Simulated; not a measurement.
# Lu2Ni4, PBE: a self-consistent calculation at fixed positions

Program: an electronic-structure code (development build), plane waves with its own PAW datasets. The cell is a known structure type with other elements put in, at an estimated volume. It was generated, and needn't be a real material.

## Input

Lengths are in Å, energies in eV and positions fractional. Keys for the starting density, mixing and convergence are left out.

```yaml
crystal:
  lattice:
    - [0.0, 3.527244, 3.527244]
    - [3.527244, 0.0, 3.527244]
    - [3.527244, 3.527244, 0.0]
  atoms:
    - { symbol: Lu, position: [0.0, 0.0, 0.0] }
    - { symbol: Lu, position: [0.25, 0.25, 0.25] }
    - { symbol: Ni, position: [0.625, 0.625, 0.625] }
    - { symbol: Ni, position: [0.125, 0.625, 0.625] }
    - { symbol: Ni, position: [0.625, 0.625, 0.125] }
    - { symbol: Ni, position: [0.625, 0.125, 0.625] }
kpoints:
  mp_grid: { grid: [5, 5, 5], shift: [0.0, 0.0, 0.0] }
magnetization:
  spin_polarized: false
scf:
  occupations: { method: gaussian, width: 0.2439 }
  lower_state_search: "off"
hamiltonian:
  pseudopotentials: { kind: paw }
  xc: pbe
basis:
  ecutwfc: 420
```

## Result

- Free energy: -52826.7399 eV per cell, -8804.4566 eV per atom (its zero depends on the PAW datasets)
- Energy extrapolated to zero smearing: -52826.6760 eV per cell
- Valence electrons: 122
- k-points at the start of the run: 10
- Spin: not polarised

Electrons near each atom are the smooth valence density's integral over a sphere (radii in Å: Lu 1.40, Ni 1.38). The spheres may overlap, only waves up to 11 Å⁻¹ are summed, and the values aren't ionic charges.

| Atom | Electrons |
|---|---|
| Lu 1 | 22.96 |
| Lu 2 | 22.96 |
| Ni 3 | 17.84 |
| Ni 4 | 17.84 |
| Ni 5 | 17.84 |
| Ni 6 | 17.84 |

Long-wave Fourier components of the smooth valence density, as its integral over the cell times exp(-iG·r), in electrons:

| h k l | d, Å | Re | Im |
|---|---|---|---|
| 0 0 1 | 4.073 | -1.78 | 1.78 |
| 0 1 0 | 4.073 | -1.78 | 1.78 |
| 1 0 0 | 4.073 | -1.78 | 1.78 |
| 1 1 1 | 4.073 | -1.78 | -1.78 |
| 0 1 -1 | 2.494 | 30.4 | 0.00 |
| 1 0 -1 | 2.494 | 30.4 | 0.00 |
| 1 1 2 | 2.494 | 30.4 | 0.00 |
| 1 2 1 | 2.494 | 30.4 | 0.00 |
| 1 -1 0 | 2.494 | 30.4 | 0.00 |
| 2 1 1 | 2.494 | 30.4 | 0.00 |
| 0 1 2 | 2.127 | 28.9 | 28.9 |
| 0 2 1 | 2.127 | 28.9 | 28.9 |
| 1 0 2 | 2.127 | 28.9 | 28.9 |
| 1 1 -1 | 2.127 | 28.9 | -28.9 |

This state isn't known to be the ground state.
